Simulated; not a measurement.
# Ta, a composed functional: a self-consistent calculation at fixed positions

Program: an electronic-structure code (development build), plane waves with its own PAW datasets. The cell is a known structure type with other elements put in, at an estimated volume. It was generated, and needn't be a real material.

## Input

Lengths are in Å, energies in eV and positions fractional. Keys for the starting density, mixing and convergence are left out.

```yaml
crystal:
  lattice:
    - [-1.639141, 1.639141, 1.639141]
    - [1.639141, -1.639141, 1.639141]
    - [1.639141, 1.639141, -1.639141]
  atoms:
    - { symbol: Ta, position: [0.0, 0.0, 0.0] }
kpoints:
  mp_grid: { grid: [5, 5, 5], shift: [0, 0, 0] }
magnetization:
  spin_polarized: false
scf:
  occupations: { method: gaussian, width: 0.1523 }
hamiltonian:
  pseudopotentials: { kind: paw }
  xc: { exchange: pbe, correlation: pbe, exx: { coeff: 0.363 } }
basis:
  ecutwfc: 420
```

## Result

The hybrid ran on the mesh above. Its free energy and density were then corrected to a 8×8×8 mesh, by adding the change that a PBE run showed between the two meshes.

- Free energy: -9929.4229 eV per cell, -9929.4229 eV per atom (its zero depends on the PAW datasets)
- Valence electrons: 13
- k-points at the start of the run: 10
- Spin: not polarised

Electrons near each atom are the smooth valence density's integral over a sphere (radii in Å: Ta 1.40). The spheres may overlap, only waves up to 11 Å⁻¹ are summed, and the values aren't ionic charges.

| Atom | Electrons |
|---|---|
| Ta 1 | 11.36 |

Long-wave Fourier components of the smooth valence density, as its integral over the cell times exp(-iG·r), in electrons:

| h k l | d, Å | Re | Im |
|---|---|---|---|
| 0 0 1 | 2.318 | 4.46 | 0.00 |
| 0 1 0 | 2.318 | 4.46 | 0.00 |
| 0 1 -1 | 2.318 | 4.46 | 0.00 |
| 1 0 0 | 2.318 | 4.46 | 0.00 |
| 1 0 -1 | 2.318 | 4.46 | 0.00 |
| 1 -1 0 | 2.318 | 4.46 | 0.00 |
| 1 1 -1 | 1.639 | 2.10 | 0.00 |
| 1 -1 1 | 1.639 | 2.10 | 0.00 |
| 1 -1 -1 | 1.639 | 2.10 | 0.00 |
| 0 1 1 | 1.338 | 0.96 | 0.00 |
| 0 1 -2 | 1.338 | 0.96 | 0.00 |
| 1 0 1 | 1.338 | 0.96 | 0.00 |
| 1 0 -2 | 1.338 | 0.96 | 0.00 |
| 1 -2 0 | 1.338 | 0.96 | 0.00 |

A later search on this cell and these settings reached a state 14 meV per atom lower, so the state above isn't the ground state.
